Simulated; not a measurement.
# Ni4In2, LDA: a self-consistent calculation at fixed positions

Program: an electronic-structure code (development build), plane waves with its own PAW datasets. The cell is strained, with displaced atoms. It was generated, and needn't be a real material.

## Input

Lengths are in Å, energies in eV and positions fractional. Keys for the starting density, mixing and convergence are left out.

```yaml
crystal:
  lattice:
    - [1.911982, 3.465173, 0.020823]
    - [-2.133259, 3.592928, 0.066375]
    - [-0.055709, 0.06157, 5.096573]
  atoms:
    - { symbol: Ni, position: [0.001565, 0.021537, 0.000695] }
    - { symbol: Ni, position: [0.00178, 0.967336, 0.484639] }
    - { symbol: In, position: [0.34899, 0.311651, 0.258735] }
    - { symbol: In, position: [0.676504, 0.608432, 0.713632] }
    - { symbol: Ni, position: [0.380646, 0.321361, 0.738318] }
    - { symbol: Ni, position: [0.66885, 0.626599, 0.213355] }
kpoints:
  mp_grid: { grid: [5, 5, 4], shift: [0.0, 0.5, 0.0] }
magnetization:
  spin_polarized: true
  magnetic_field: 10.59
scf:
  occupations: { method: fermi_dirac }
hamiltonian:
  pseudopotentials: { kind: paw }
  xc: lda
basis:
  ecutwfc: 420
```

## Result

- Free energy: -34006.7398 eV per cell, -5667.7900 eV per atom (its zero depends on the PAW datasets)
- Energy extrapolated to zero smearing: -34006.6821 eV per cell
- Valence electrons: 98
- k-points at the start of the run: 51
- Spin: collinear, with every site's spin moment under 0.01 μB

Electrons near each atom are the smooth valence density's integral over a sphere (radii in Å: Ni 1.38, In 1.40). The spheres may overlap, only waves up to 11 Å⁻¹ are summed, and the values aren't ionic charges.

| Atom | Electrons |
|---|---|
| Ni 1 | 17.92 |
| Ni 2 | 17.99 |
| In 3 | 12.21 |
| In 4 | 12.34 |
| Ni 5 | 18.41 |
| Ni 6 | 18.26 |

Long-wave Fourier components of the smooth valence density, as the integral over the cell of the density times exp(-iG·r), in electrons:

| h k l | d, Å | Re | Im |
|---|---|---|---|
| 0 0 1 | 5.095 | -0.37 | -1.51 |
| 0 1 0 | 3.602 | 2.22 | -4.35 |
| 1 1 0 | 3.523 | 13.9 | -0.46 |
| 1 0 0 | 3.413 | 2.61 | 3.17 |
| 0 1 1 | 2.985 | 10.4 | -3.00 |
| 1 1 1 | 2.930 | -11.8 | -6.43 |
| 0 1 -1 | 2.900 | -10.4 | -1.37 |
| 1 1 -1 | 2.866 | 12.1 | -7.83 |
| 1 0 -1 | 2.844 | -7.94 | 5.88 |
| 1 0 1 | 2.827 | 8.46 | -1.47 |
| 0 0 2 | 2.547 | -11.1 | -7.26 |
| 0 1 2 | 2.111 | 41.9 | 12.9 |
| 1 2 0 | 2.088 | 49.5 | 8.67 |
| 1 1 2 | 2.088 | 24.5 | 3.67 |

This state isn't known to be the ground state.
